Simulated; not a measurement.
# Li4Cl4O8, PBE: a self-consistent calculation at fixed positions

Program: an electronic-structure code (development build), plane waves with its own PAW datasets. The cell is strained, with displaced atoms. It was generated, and needn't be a real material.

## Input

Lengths are in Å, energies in eV and positions fractional. Keys for the starting density, mixing and convergence are left out.

```yaml
crystal:
  lattice:
    - [4.78338, -0.014299, 0.006382]
    - [-0.014299, 4.777572, 0.001103]
    - [0.013918, 0.002406, 10.384603]
  atoms:
    - { symbol: Li, position: [0.22739, 0.753351, 0.253831] }
    - { symbol: Li, position: [0.761959, 0.267128, 0.750419] }
    - { symbol: Li, position: [0.755809, 0.279473, 0.247116] }
    - { symbol: Li, position: [0.244795, 0.758376, 0.75632] }
    - { symbol: Cl, position: [0.738356, 0.76295, 0.070622] }
    - { symbol: Cl, position: [0.751372, 0.729661, 0.559524] }
    - { symbol: Cl, position: [0.250571, 0.247449, 0.430332] }
    - { symbol: Cl, position: [0.242683, 0.252383, 0.928113] }
    - { symbol: O, position: [0.553928, 0.551536, 0.160453] }
    - { symbol: O, position: [0.95687, 0.559666, 0.658954] }
    - { symbol: O, position: [0.939007, 0.943681, 0.151815] }
    - { symbol: O, position: [0.569759, 0.95734, 0.658636] }
    - { symbol: O, position: [0.053777, 0.430975, 0.34713] }
    - { symbol: O, position: [0.472474, 0.439204, 0.839708] }
    - { symbol: O, position: [0.454645, 0.056393, 0.349069] }
    - { symbol: O, position: [0.040895, 0.029205, 0.839654] }
kpoints:
  mp_grid: { grid: [4, 4, 2], shift: [0.0, 0.5, 0.5] }
magnetization:
  spin_polarized: false
scf:
  occupations: { method: fermi_dirac, width: 0.067 }
  lower_state_search: "off"
hamiltonian:
  pseudopotentials: { kind: paw }
  xc: pbe
basis:
  ecutwfc: 420
```

## Result

- Free energy: -9667.4094 eV per cell, -604.2131 eV per atom (its zero depends on the PAW datasets)
- Energy extrapolated to zero smearing: -9667.4094 eV per cell
- Valence electrons: 88
- k-points at the start of the run: 16
- Spin: not polarised

Electrons near each atom are the smooth valence density's integral over a sphere (radii in Å: Li 1.40, Cl 1.28, O 0.95). The spheres may overlap, only waves up to 11 Å⁻¹ are summed, and the values aren't ionic charges.

| Atom | Electrons |
|---|---|
| Li 1 | 3.27 |
| Li 2 | 3.75 |
| Li 3 | 3.59 |
| Li 4 | 3.56 |
| Cl 5 | 7.30 |
| Cl 6 | 6.71 |
| Cl 7 | 7.40 |
| Cl 8 | 6.69 |
| O 9 | 5.73 |
| O 10 | 5.69 |
| O 11 | 5.83 |
| O 12 | 5.58 |
| O 13 | 5.83 |
| O 14 | 5.64 |
| O 15 | 5.76 |
| O 16 | 5.62 |

Long-wave Fourier components of the smooth valence density, as its integral over the cell times exp(-iG·r), in electrons:

| h k l | d, Å | Re | Im |
|---|---|---|---|
| 0 0 1 | 10.385 | -0.49 | 0.17 |
| 0 0 2 | 5.192 | -12.5 | 0.84 |
| 1 0 0 | 4.783 | 0.53 | 1.96 |
| 0 1 0 | 4.777 | -0.11 | -0.18 |
| 1 0 1 | 4.349 | -0.41 | 1.26 |
| 0 1 1 | 4.341 | 0.53 | 1.17 |
| 1 0 -1 | 4.340 | 0.26 | 0.12 |
| 0 1 -1 | 4.339 | 1.18 | 0.55 |
| 1 0 2 | 3.523 | 22.5 | -0.60 |
| 0 1 2 | 3.517 | 23.7 | 0.47 |
| 0 1 -2 | 3.515 | -22.4 | 0.01 |
| 1 0 -2 | 3.513 | -23.2 | -0.32 |
| 0 0 3 | 3.462 | -1.29 | -2.17 |
| 1 -1 0 | 3.390 | 11.2 | -1.20 |

This state isn't known to be the ground state.
